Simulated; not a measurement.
# Cl6Al2, PBE: a self-consistent calculation at fixed positions

Program: an electronic-structure code (development build), plane waves with its own PAW datasets. The cell is a slab in vacuum. It was generated, and needn't be a real material.

## Input

Lengths are in Å, energies in eV and positions fractional. Keys for the starting density, mixing and convergence are left out.

```yaml
crystal:
  lattice:
    - [5.910745, 0.0, 0.0]
    - [0.858369, -6.103081, 0.0]
    - [0.0, 0.0, 19.74677789]
  atoms:
    - { symbol: Cl, position: [0.393201, 0.24739, 0.39648905] }
    - { symbol: Cl, position: [0.622658, 0.912749, 0.51768382] }
    - { symbol: Cl, position: [0.077314, 0.002847, 0.60351095] }
    - { symbol: Cl, position: [0.842545, 0.330473, 0.48186417] }
    - { symbol: Cl, position: [0.103714, 0.821319, 0.42997616] }
    - { symbol: Cl, position: [0.37616, 0.419787, 0.56877036] }
    - { symbol: Al, position: [0.731316, 0.197766, 0.58092259] }
    - { symbol: Al, position: [0.749874, 0.035278, 0.42045781] }
kpoints:
  mp_grid: { grid: [3, 3, 1], shift: [0.5, 0.5, 0.0] }
magnetization:
  spin_polarized: false
scf:
  occupations: { method: fermi_dirac }
hamiltonian:
  pseudopotentials: { kind: paw }
  xc: pbe
basis:
  ecutwfc: 420
```

## Result

- Free energy: -7560.1455 eV per cell, -945.0182 eV per atom (its zero depends on the PAW datasets)
- Energy extrapolated to zero smearing: -7560.1455 eV per cell
- Valence electrons: 48
- k-points at the start of the run: 5
- Spin: not polarised

Electrons near each atom are the smooth valence density's integral over a sphere (radii in Å: Cl 1.28, Al 1.40). The spheres may overlap, only waves up to 11 Å⁻¹ are summed, and the values aren't ionic charges.

| Atom | Electrons |
|---|---|
| Cl 1 | 6.14 |
| Cl 2 | 6.30 |
| Cl 3 | 6.17 |
| Cl 4 | 6.30 |
| Cl 5 | 6.15 |
| Cl 6 | 6.14 |
| Al 7 | 2.12 |
| Al 8 | 2.08 |

Long-wave Fourier components of the smooth valence density, as its integral over the cell times exp(-iG·r), in electrons:

| h k l | d, Å | Re | Im |
|---|---|---|---|
| 0 0 1 | 19.747 | -42.2 | -0.06 |
| 0 0 2 | 9.873 | 27.5 | 0.09 |
| 0 0 3 | 6.582 | -10.5 | -0.08 |
| 0 1 0 | 6.103 | 7.88 | -7.77 |
| 1 0 0 | 5.853 | -0.07 | -2.17 |
| 0 1 1 | 5.831 | -6.93 | 7.05 |
| 0 1 -1 | 5.831 | -6.01 | 5.71 |
| 1 0 1 | 5.612 | -0.03 | 1.86 |
| 1 0 -1 | 5.612 | 0.48 | -0.86 |
| 0 1 2 | 5.191 | 3.31 | -3.63 |
| 0 1 -2 | 5.191 | 2.78 | -2.41 |
| 1 0 2 | 5.035 | -0.32 | 2.73 |
| 1 0 -2 | 5.035 | -0.89 | 4.55 |
| 0 0 4 | 4.937 | -2.40 | 0.03 |

This state isn't known to be the ground state.
